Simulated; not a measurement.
# SmAl2Si2, PBE: a self-consistent calculation at fixed positions

Program: an electronic-structure code (development build), plane waves with its own PAW datasets. The cell is strained, with displaced atoms. It was generated, and needn't be a real material.

## Input

Lengths are in Å, energies in eV and positions fractional. Keys for the starting density, mixing and convergence are left out.

```yaml
crystal:
  lattice:
    - [4.236328, 0.114862, 0.054164]
    - [-2.018691, 3.600437, -0.00877]
    - [0.08666, 0.033831, 6.64547]
  atoms:
    - { symbol: Sm, position: [0.030512, 0.096044, 0.99993] }
    - { symbol: Al, position: [0.330508, 0.723495, 0.662483] }
    - { symbol: Al, position: [0.701746, 0.347159, 0.339789] }
    - { symbol: Si, position: [0.316781, 0.631717, 0.258973] }
    - { symbol: Si, position: [0.705192, 0.36935, 0.701528] }
kpoints:
  mp_grid: { grid: [5, 5, 3], shift: [0.5, 0.0, 0.5] }
magnetization:
  spin_polarized: true
scf:
  occupations: { method: fermi_dirac }
hamiltonian:
  pseudopotentials: { kind: paw }
  xc: pbe
basis:
  ecutwfc: 420
```

## Result

- Free energy: -10592.0395 eV per cell, -2118.4079 eV per atom (its zero depends on the PAW datasets)
- Energy extrapolated to zero smearing: -10591.9047 eV per cell
- Valence electrons: 30
- k-points at the start of the run: 38
- Spin: collinear
- Total spin moment of the cell: about 5.8 μB

Electrons near each atom are the smooth valence density's integral over a sphere (radii in Å: Sm 1.40, Al 1.40, Si 1.40). The spheres may overlap, only waves up to 11 Å⁻¹ are summed, and the values aren't ionic charges. The spin moments are the program's own, from other spheres that don't overlap.

| Atom | Electrons | Spin moment, μB |
|---|---|---|
| Sm 1 | 13.84 | 5.43 |
| Al 2 | 2.20 | 0.01 |
| Al 3 | 2.28 | 0.00 |
| Si 4 | 3.53 | -0.02 |
| Si 5 | 3.57 | -0.02 |

Long-wave Fourier components of the smooth valence density, as the integral over the cell of the density times exp(-iG·r), in electrons:

| h k l | d, Å | Re | Im |
|---|---|---|---|
| 0 0 1 | 6.644 | 10.4 | -0.12 |
| 1 0 0 | 3.750 | 8.25 | -1.84 |
| 0 1 0 | 3.654 | 5.33 | -5.76 |
| 1 -1 0 | 3.578 | 6.47 | 4.05 |
| 0 0 2 | 3.322 | 6.29 | -0.68 |
| 1 0 1 | 3.304 | 8.22 | -2.16 |
| 1 0 -1 | 3.228 | 11.1 | -2.25 |
| 0 1 1 | 3.214 | 9.11 | -4.77 |
| 0 1 -1 | 3.189 | 7.25 | -5.30 |
| 1 -1 1 | 3.173 | 10.6 | 3.83 |
| 1 -1 -1 | 3.128 | 7.46 | 4.20 |
| 1 0 2 | 2.521 | 7.62 | -1.18 |
| 0 1 2 | 2.469 | 6.40 | -3.85 |
| 1 -1 2 | 2.455 | 6.76 | 2.80 |

This state isn't known to be the ground state. An open f shell has many self-consistent states, and a run often ends in a higher one.
